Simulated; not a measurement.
# SBSc3, B3LYP: a self-consistent calculation at fixed positions

Program: an electronic-structure code (development build), plane waves with its own PAW datasets. The cell is a known structure type with other elements put in, at an estimated volume. It was generated, and needn't be a real material.

## Input

Lengths are in Å, energies in eV and positions fractional. Keys for the starting density, mixing and convergence are left out.

```yaml
crystal:
  lattice:
    - [4.441416, 0.0, 0.0]
    - [0.0, 4.441416, 0.0]
    - [0.0, 0.0, 4.441416]
  atoms:
    - { symbol: S, position: [0.0, 0.0, 0.0] }
    - { symbol: B, position: [0.5, 0.5, 0.5] }
    - { symbol: Sc, position: [0.0, 0.5, 0.5] }
    - { symbol: Sc, position: [0.5, 0.0, 0.5] }
    - { symbol: Sc, position: [0.5, 0.5, 0.0] }
kpoints:
  mp_grid: { grid: [3, 3, 3], shift: [0, 0, 0] }
magnetization:
  spin_polarized: false
scf:
  occupations: { method: cold, width: 0.0405 }
hamiltonian:
  pseudopotentials: { kind: paw }
  xc: b3lyp
basis:
  ecutwfc: 420
```

## Result

The hybrid ran on the mesh above. Its free energy and density were then corrected to a 4×4×4 mesh, by adding the change that a BLYP run showed between the two meshes.

- Free energy: -7489.9195 eV per cell, -1497.9839 eV per atom (its zero depends on the PAW datasets)
- Valence electrons: 42
- k-points at the start of the run: 4
- Spin: not polarised

Electrons near each atom are the smooth valence density's integral over a sphere (radii in Å: S 1.32, B 1.15, Sc 1.40). The spheres may overlap, only waves up to 11 Å⁻¹ are summed, and the values aren't ionic charges.

| Atom | Electrons |
|---|---|
| S 1 | 5.22 |
| B 2 | 3.24 |
| Sc 3 | 9.76 |
| Sc 4 | 9.76 |
| Sc 5 | 9.76 |

Long-wave Fourier components of the smooth valence density, as its integral over the cell times exp(-iG·r), in electrons:

| h k l | d, Å | Re | Im |
|---|---|---|---|
| 0 0 1 | 4.441 | -6.53 | 0.00 |
| 0 1 0 | 4.441 | -6.53 | 0.00 |
| 1 0 0 | 4.441 | -6.53 | 0.00 |
| 0 1 1 | 3.141 | -1.90 | 0.00 |
| 0 1 -1 | 3.141 | -1.90 | 0.00 |
| 1 0 1 | 3.141 | -1.90 | 0.00 |
| 1 0 -1 | 3.141 | -1.90 | 0.00 |
| 1 1 0 | 3.141 | -1.90 | 0.00 |
| 1 -1 0 | 3.141 | -1.90 | 0.00 |
| 1 1 1 | 2.564 | 17.2 | 0.00 |
| 1 1 -1 | 2.564 | 17.2 | 0.00 |
| 1 -1 1 | 2.564 | 17.2 | 0.00 |
| 1 -1 -1 | 2.564 | 17.2 | 0.00 |
| 0 0 2 | 2.221 | 16.0 | 0.00 |

This state isn't known to be the ground state.
